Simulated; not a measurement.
# CuCa3Cl, B3LYP: a self-consistent calculation at fixed positions

Program: an electronic-structure code (development build), plane waves with its own PAW datasets. The cell is a known structure type with other elements put in, at an estimated volume. It was generated, and needn't be a real material.

## Input

Lengths are in Å, energies in eV and positions fractional. Keys for the starting density, mixing and convergence are left out.

```yaml
crystal:
  lattice:
    - [4.93345679, 0.0, 0.0]
    - [0.0, 4.93345679, 0.0]
    - [0.0, 0.0, 4.93345679]
  atoms:
    - { symbol: Cu, position: [0.5, 0.5, 0.5], spin: 1.0 }
    - { symbol: Ca, position: [0.5, 0.0, 0.0] }
    - { symbol: Ca, position: [0.0, 0.5, 0.0] }
    - { symbol: Ca, position: [0.0, 0.0, 0.5] }
    - { symbol: Cl, position: [0.0, 0.0, 0.0] }
kpoints:
  mp_grid: { grid: [4, 4, 4], shift: [0, 0, 0] }
magnetization:
  spin_polarized: true
scf:
  occupations: { method: gaussian, width: 0.0284 }
hamiltonian:
  pseudopotentials: { kind: paw }
  xc: b3lyp
basis:
  ecutwfc: 420
```

## Result

- Free energy: -13186.0026 eV per cell, -2637.2005 eV per atom (its zero depends on the PAW datasets)
- Energy extrapolated to zero smearing: -13186.0019 eV per cell
- Valence electrons: 56
- k-points at the start of the run: 10
- Spin: collinear
- Total spin moment of the cell: about 1.8 μB

Electrons near each atom are the smooth valence density's integral over a sphere (radii in Å: Cu 1.40, Ca 1.40, Cl 1.28). The spheres may overlap, only waves up to 11 Å⁻¹ are summed, and the values aren't ionic charges. The spin moments are the program's own, from other spheres that don't overlap.

| Atom | Electrons | Spin moment, μB |
|---|---|---|
| Cu 1 | 18.23 | 0.18 |
| Ca 2 | 8.60 | 0.12 |
| Ca 3 | 8.60 | 0.12 |
| Ca 4 | 8.60 | 0.12 |
| Cl 5 | 6.63 | 0.06 |

Long-wave Fourier components of the smooth valence density, as its integral over the cell times exp(-iG·r), in electrons:

| h k l | d, Å | Re | Im |
|---|---|---|---|
| 0 0 1 | 4.934 | -4.29 | 0.00 |
| 0 1 0 | 4.934 | -4.29 | 0.00 |
| 1 0 0 | 4.934 | -4.29 | 0.00 |
| 0 1 1 | 3.489 | 13.4 | 0.00 |
| 0 1 -1 | 3.489 | 13.4 | 0.00 |
| 1 0 1 | 3.489 | 13.4 | 0.00 |
| 1 0 -1 | 3.489 | 13.4 | 0.00 |
| 1 1 0 | 3.489 | 13.4 | 0.00 |
| 1 -1 0 | 3.489 | 13.4 | 0.00 |
| 1 1 1 | 2.848 | -27.0 | 0.00 |
| 1 1 -1 | 2.848 | -27.0 | 0.00 |
| 1 -1 1 | 2.848 | -27.0 | 0.00 |
| 1 -1 -1 | 2.848 | -27.0 | 0.00 |
| 0 0 2 | 2.467 | 29.8 | 0.00 |

This state isn't known to be the ground state.
